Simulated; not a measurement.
# O6BNa2Ni, r2SCAN: a self-consistent calculation at fixed positions

Program: an electronic-structure code (development build), plane waves with its own PAW datasets. The cell is a known structure type with other elements put in, then strained and with its atoms displaced. It was generated, and needn't be a real material.

## Input

Lengths are in Å, energies in eV and positions fractional. Keys for the starting density, mixing and convergence are left out.

```yaml
crystal:
  lattice:
    - [-0.010554, 3.718718, 3.670653]
    - [3.659086, -0.003752, 3.663851]
    - [3.656402, 3.709232, -0.001068]
  atoms:
    - { symbol: O, position: [0.747337, 0.246432, 0.249495] }
    - { symbol: O, position: [0.250808, 0.752133, 0.241756] }
    - { symbol: O, position: [0.249642, 0.759324, 0.754632] }
    - { symbol: O, position: [0.748319, 0.251868, 0.74895] }
    - { symbol: O, position: [0.24638, 0.25807, 0.742717] }
    - { symbol: O, position: [0.754906, 0.750342, 0.247341] }
    - { symbol: B, position: [0.000618, 0.998398, 0.993388] }
    - { symbol: Na, position: [0.25115, 0.257364, 0.253876] }
    - { symbol: Na, position: [0.74895, 0.758129, 0.744451] }
    - { symbol: Ni, position: [0.512766, 0.494628, 0.500032] }
kpoints:
  mp_grid: { grid: [4, 4, 4], shift: [0.5, 0.5, 0.5] }
magnetization:
  spin_polarized: false
scf:
  occupations: { method: methfessel_paxton, width: 0.0183 }
  lower_state_search: "off"
hamiltonian:
  pseudopotentials: { kind: paw }
  xc: r2scan
basis:
  ecutwfc: 500
```

## Result

- Free energy: -12380.7292 eV per cell, -1238.0729 eV per atom (its zero depends on the PAW datasets)
- Energy extrapolated to zero smearing: -12380.7290 eV per cell
- Valence electrons: 75
- k-points at the start of the run: 32
- Spin: not polarised

Electrons near each atom are the smooth valence density's integral over a sphere (radii in Å: O 0.95, B 1.15, Na 1.40, Ni 1.38). The spheres may overlap, only waves up to 11 Å⁻¹ are summed, and the values aren't ionic charges.

| Atom | Electrons |
|---|---|
| O 1 | 5.55 |
| O 2 | 5.51 |
| O 3 | 5.55 |
| O 4 | 5.58 |
| O 5 | 5.54 |
| O 6 | 5.57 |
| B 7 | 2.52 |
| Na 8 | 8.31 |
| Na 9 | 8.30 |
| Ni 10 | 19.10 |

Long-wave Fourier components of the smooth valence density, as its integral over the cell times exp(-iG·r), in electrons:

| h k l | d, Å | Re | Im |
|---|---|---|---|
| 1 0 0 | 4.262 | -13.4 | 1.21 |
| 0 1 0 | 4.251 | -13.3 | -0.50 |
| 0 0 1 | 4.247 | -13.7 | 0.08 |
| 1 1 1 | 4.246 | -12.0 | 0.76 |
| 1 0 1 | 3.716 | 11.2 | -1.27 |
| 1 1 0 | 3.668 | 11.2 | 0.17 |
| 0 1 1 | 3.663 | 11.2 | 1.71 |
| 1 -1 0 | 2.613 | 17.5 | -1.01 |
| 2 1 1 | 2.612 | 17.5 | -2.35 |
| 0 1 -1 | 2.608 | 17.6 | 0.49 |
| 1 1 2 | 2.604 | 17.6 | -0.85 |
| 1 0 -1 | 2.595 | 17.5 | -1.22 |
| 1 2 1 | 2.589 | 17.5 | -0.68 |
| 2 0 1 | 2.239 | -9.97 | 1.79 |

This state isn't known to be the ground state.
